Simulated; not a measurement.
# HgRh2Br2, PBE with spin-orbit coupling: a self-consistent calculation at fixed positions

Program: an electronic-structure code (development build), plane waves with its own PAW datasets. The cell is a known structure type with other elements put in, at an estimated volume. It was generated, and needn't be a real material.

## Input

Lengths are in Å, energies in eV and positions fractional. Keys for the starting density, mixing and convergence are left out.

```yaml
crystal:
  lattice:
    - [4.38840871, 4.38840871, 0.0]
    - [4.38840871, -4.38840871, 0.0]
    - [0.0, 0.0, -4.38840871]
  atoms:
    - { symbol: Hg, position: [0.0, 0.0, 0.0] }
    - { symbol: Rh, position: [0.25, 0.75, 0.0], spin: 1, spin_axis: [-0.54845, -0.82927, 0.1073] }
    - { symbol: Rh, position: [0.75, 0.25, 0.0], spin: 1, spin_axis: [-0.54845, -0.82927, 0.1073] }
    - { symbol: Br, position: [0.25, 0.25, 0.5] }
    - { symbol: Br, position: [0.75, 0.75, 0.5] }
kpoints:
  mp_grid: { grid: [3, 3, 4], shift: [0.5, 0.5, 0.0] }
magnetization:
  noncollinear: true
  spin_orbit: true
scf:
  occupations: { method: fermi_dirac }
hamiltonian:
  pseudopotentials: { kind: paw_fr }
  xc: pbe
basis:
  ecutwfc: 420
```

## Result

- Free energy: -32221.7902 eV per cell, -6444.3580 eV per atom (its zero depends on the PAW datasets)
- Energy extrapolated to zero smearing: -32221.6497 eV per cell
- Valence electrons: 68
- k-points at the start of the run: 19
- Spin: spinor wavefunctions
- Total spin moment of the cell: about (0.0, -2.5, 0.0) μB

Electrons near each atom are the smooth valence density's integral over a sphere (radii in Å: Hg 1.40, Rh 1.40, Br 1.40). The spheres may overlap, only waves up to 11 Å⁻¹ are summed, and the values aren't ionic charges. The spin moments are the program's own, under a smooth weight round each atom that overlaps its neighbours', so an atom can show some of a neighbour's spin and they needn't add up to the total.

| Atom | Electrons | Spin moment (x, y, z), μB |
|---|---|---|
| Hg 1 | 19.19 | 0.00, -0.14, 0.00 |
| Rh 2 | 16.02 | 0.00, -0.98, 0.00 |
| Rh 3 | 16.02 | 0.00, -0.98, 0.00 |
| Br 4 | 5.91 | 0.00, -0.01, 0.00 |
| Br 5 | 5.91 | 0.00, -0.01, 0.00 |

Long-wave Fourier components of the smooth valence density, as its integral over the cell times exp(-iG·r), in electrons:

| h k l | d, Å | Re | Im |
|---|---|---|---|
| 0 1 0 | 6.206 | 17.7 | 0.00 |
| 1 0 0 | 6.206 | 17.7 | 0.00 |
| 0 0 1 | 4.388 | 33.2 | 0.00 |
| 1 1 0 | 4.388 | 33.2 | 0.00 |
| 1 -1 0 | 4.388 | -1.73 | 0.00 |
| 0 1 1 | 3.583 | 14.3 | 0.00 |
| 0 1 -1 | 3.583 | 14.3 | 0.00 |
| 1 0 1 | 3.583 | 14.3 | 0.00 |
| 1 0 -1 | 3.583 | 14.3 | 0.00 |
| 0 2 0 | 3.103 | -15.2 | 0.00 |
| 1 1 1 | 3.103 | 40.9 | 0.00 |
| 1 1 -1 | 3.103 | 40.9 | 0.00 |
| 1 -1 1 | 3.103 | -15.2 | 0.00 |
| 1 -1 -1 | 3.103 | -15.2 | 0.00 |

This state isn't known to be the ground state.
